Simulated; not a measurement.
# Ta2I4O4Ba2Zn2S2, PBE: a self-consistent calculation at fixed positions

Program: an electronic-structure code (development build), plane waves with its own PAW datasets. The cell is a stack of two films. It was generated, and needn't be a real material.

## Input

Lengths are in Å, energies in eV and positions fractional. Keys for the starting density, mixing and convergence are left out.

```yaml
crystal:
  lattice:
    - [7.539625, -0.064781, 0.011441]
    - [0.952614, 7.254523, 0.016071]
    - [0.011293, 0.014523, 7.507944]
  atoms:
    - { symbol: Ta, position: [0.976821, 0.636139, 0.397356] }
    - { symbol: Ta, position: [0.055837, 0.093998, 0.098478] }
    - { symbol: I, position: [0.232796, 0.850026, 0.345335] }
    - { symbol: I, position: [0.780867, 0.883885, 0.148375] }
    - { symbol: I, position: [0.363019, 0.227003, 0.113161] }
    - { symbol: I, position: [0.651073, 0.506271, 0.381659] }
    - { symbol: O, position: [0.040805, 0.517571, 0.163699] }
    - { symbol: O, position: [0.990948, 0.205473, 0.346475] }
    - { symbol: Ba, position: [0.927465, 0.519515, 0.871343] }
    - { symbol: Ba, position: [0.358272, 0.05714, 0.773257] }
    - { symbol: Zn, position: [0.858386, 0.08074, 0.76979] }
    - { symbol: Zn, position: [0.445182, 0.506973, 0.880371] }
    - { symbol: S, position: [0.748506, 0.831335, 0.621406] }
    - { symbol: S, position: [0.271299, 0.619498, 0.668059] }
    - { symbol: O, position: [0.646564, 0.299831, 0.825449] }
    - { symbol: O, position: [0.009581, 0.224202, 0.626168] }
kpoints:
  mp_grid: { grid: [3, 3, 3], shift: [0.5, 0.0, 0.5] }
magnetization:
  spin_polarized: false
scf:
  occupations: { method: fermi_dirac }
  lower_state_search: "off"
hamiltonian:
  pseudopotentials: { kind: paw }
  xc: pbe
basis:
  ecutwfc: 420
```

## Result

- Free energy: -72526.5971 eV per cell, -4532.9123 eV per atom (its zero depends on the PAW datasets)
- Energy extrapolated to zero smearing: -72526.4749 eV per cell
- Valence electrons: 174
- k-points at the start of the run: 14
- Spin: not polarised

Electrons near each atom are the smooth valence density's integral over a sphere (radii in Å: Ta 1.40, I 1.40, O 0.95, Ba 1.40, Zn 1.40, S 1.32). The spheres may overlap, only waves up to 11 Å⁻¹ are summed, and the values aren't ionic charges.

| Atom | Electrons |
|---|---|
| Ta 1 | 11.02 |
| Ta 2 | 11.16 |
| I 3 | 15.18 |
| I 4 | 15.15 |
| I 5 | 15.26 |
| I 6 | 15.11 |
| O 7 | 5.61 |
| O 8 | 5.40 |
| Ba 9 | 7.43 |
| Ba 10 | 7.41 |
| Zn 11 | 11.39 |
| Zn 12 | 11.30 |
| S 13 | 5.28 |
| S 14 | 5.33 |
| O 15 | 5.51 |
| O 16 | 5.43 |

Long-wave Fourier components of the smooth valence density, as its integral over the cell times exp(-iG·r), in electrons:

| h k l | d, Å | Re | Im |
|---|---|---|---|
| 0 0 1 | 7.508 | 9.01 | -18.5 |
| 1 0 0 | 7.484 | 19.2 | 3.95 |
| 0 1 0 | 7.262 | 1.08 | -4.54 |
| 1 1 0 | 5.561 | 8.70 | -1.11 |
| 1 0 1 | 5.307 | -15.8 | -16.5 |
| 1 0 -1 | 5.294 | -1.22 | 7.48 |
| 0 1 1 | 5.230 | 25.2 | -25.5 |
| 0 1 -1 | 5.210 | -4.99 | -18.6 |
| 1 -1 0 | 4.921 | 21.6 | -10.6 |
| 1 1 1 | 4.479 | -16.8 | 33.7 |
| 1 1 -1 | 4.458 | -6.07 | 5.67 |
| 1 -1 -1 | 4.118 | 39.7 | 15.0 |
| 1 -1 1 | 4.114 | -2.25 | -1.52 |
| 0 0 2 | 3.754 | -22.6 | 10.2 |

This state isn't known to be the ground state.
